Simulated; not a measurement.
# CoF4, r2SCANh: a self-consistent calculation at fixed positions

Program: an electronic-structure code (development build), plane waves with its own PAW datasets. The system is an isolated atom, molecule or cluster in a periodic box.

## Input

Lengths are in Å, energies in eV and positions fractional. Keys for the starting density, mixing and convergence are left out.

```yaml
crystal:
  lattice:
    - [11.67553, 0.0, 0.0]
    - [0.0, 11.712311, 0.0]
    - [0.0, 0.0, 11.643246]
  atoms:
    - { symbol: Co, position: [0.470290334, 0.518678531, 0.499139093], spin: 3 }
    - { symbol: F, position: [0.378838226, 0.57297586, 0.62011136] }
    - { symbol: F, position: [0.417485334, 0.377648533, 0.450998624] }
    - { symbol: F, position: [0.621161774, 0.503654089, 0.550944617] }
    - { symbol: F, position: [0.46824446, 0.622351467, 0.37988864] }
kpoints:
  mp_grid: { grid: [1, 1, 1], shift: [0, 0, 0] }
magnetization:
  spin_polarized: true
scf:
  occupations: { method: fermi_dirac }
hamiltonian:
  pseudopotentials: { kind: paw }
  xc: r2scanh
basis:
  ecutwfc: 500
```

## Result

- Free energy: -8364.6752 eV per cell, -1672.9350 eV per atom (its zero depends on the PAW datasets)
- Valence electrons: 45
- k-points at the start of the run: 1
- Spin: collinear
- Total spin moment of the cell: about 5.0 μB

Electrons near each atom are the smooth valence density's integral over a sphere (radii in Å: Co 1.39, F 0.96). The spheres may overlap, only waves up to 11 Å⁻¹ are summed, and the values aren't ionic charges. The spin moments are the program's own, from other spheres that don't overlap.

| Atom | Electrons | Spin moment, μB |
|---|---|---|
| Co 1 | 16.73 | 3.23 |
| F 2 | 6.59 | 0.39 |
| F 3 | 6.60 | 0.39 |
| F 4 | 6.59 | 0.39 |
| F 5 | 6.61 | 0.39 |

Long-wave Fourier components of the smooth valence density, as its integral over the cell times exp(-iG·r), in electrons:

| h k l | d, Å | Re | Im |
|---|---|---|---|
| 0 1 0 | 11.712 | -39.2 | 5.14 |
| 1 0 0 | 11.675 | -38.8 | -7.83 |
| 0 0 1 | 11.643 | -39.5 | 0.00 |
| 1 1 0 | 8.269 | 34.7 | 1.15 |
| 1 -1 0 | 8.269 | 32.9 | 10.5 |
| 0 1 1 | 8.257 | 34.5 | -4.55 |
| 0 1 -1 | 8.257 | 35.1 | -1.67 |
| 1 0 1 | 8.244 | 34.0 | 7.62 |
| 1 0 -1 | 8.244 | 34.5 | 4.54 |
| 1 1 1 | 6.742 | -30.7 | -0.13 |
| 1 1 -1 | 6.742 | -29.9 | -2.90 |
| 1 -1 1 | 6.742 | -29.5 | -8.83 |
| 1 -1 -1 | 6.742 | -30.4 | -5.77 |
| 0 2 0 | 5.856 | 25.5 | -9.04 |

This state isn't known to be the ground state.
